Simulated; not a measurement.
# CoBr2, PBE: a self-consistent calculation at fixed positions

Program: an electronic-structure code (development build), plane waves with its own PAW datasets. The cell matches entry 9016149 of the Crystallography Open Database, at 1.019 times its volume per atom.

## Input

Lengths are in Å, energies in eV and positions fractional. Keys for the starting density, mixing and convergence are left out.

```yaml
crystal:
  lattice:
    - [1.875859, 3.249081, 0.0]
    - [-1.875859, 3.249081, 0.0]
    - [0.0, 0.0, 6.208249]
  atoms:
    - { symbol: Co, position: [0.0, 0.0, 0.0] }
    - { symbol: Br, position: [0.33333, 0.33334, 0.25] }
    - { symbol: Br, position: [0.66667, 0.66666, 0.75] }
kpoints:
  mp_grid: { grid: [6, 6, 3], shift: [0.0, 0.0, 0.5] }
magnetization:
  spin_polarized: false
scf:
  occupations: { method: fermi_dirac }
  lower_state_search: "off"
hamiltonian:
  pseudopotentials: { kind: paw }
  xc: pbe
basis:
  ecutwfc: 420
```

## Result

- Free energy: -10692.5508 eV per cell, -3564.1836 eV per atom (its zero depends on the PAW datasets)
- Energy extrapolated to zero smearing: -10692.4568 eV per cell
- Valence electrons: 31
- k-points at the start of the run: 17
- Spin: not polarised

Electrons near each atom are the smooth valence density's integral over a sphere (radii in Å: Co 1.39, Br 1.40). The spheres may overlap, only waves up to 11 Å⁻¹ are summed, and the values aren't ionic charges.

| Atom | Electrons |
|---|---|
| Co 1 | 16.10 |
| Br 2 | 6.01 |
| Br 3 | 6.01 |

Long-wave Fourier components of the smooth valence density, as its integral over the cell times exp(-iG·r), in electrons:

| h k l | d, Å | Re | Im |
|---|---|---|---|
| 0 0 1 | 6.208 | 15.6 | 0.00 |
| 1 0 0 | 3.249 | 9.77 | 0.00 |
| 0 1 0 | 3.249 | 9.77 | 0.00 |
| 1 1 0 | 3.249 | 9.77 | 0.00 |
| 0 0 2 | 3.104 | 6.76 | 0.00 |
| 0 1 1 | 2.879 | 7.74 | 0.00 |
| 0 1 -1 | 2.879 | 16.7 | 0.00 |
| 1 0 1 | 2.879 | 7.74 | 0.00 |
| 1 0 -1 | 2.879 | 16.7 | 0.00 |
| 1 1 1 | 2.879 | 16.7 | 0.00 |
| 1 1 -1 | 2.879 | 7.74 | 0.00 |
| 0 1 2 | 2.244 | 11.8 | 0.00 |
| 0 1 -2 | 2.244 | 11.8 | 0.00 |
| 1 0 2 | 2.244 | 11.8 | 0.00 |

This state isn't known to be the ground state.
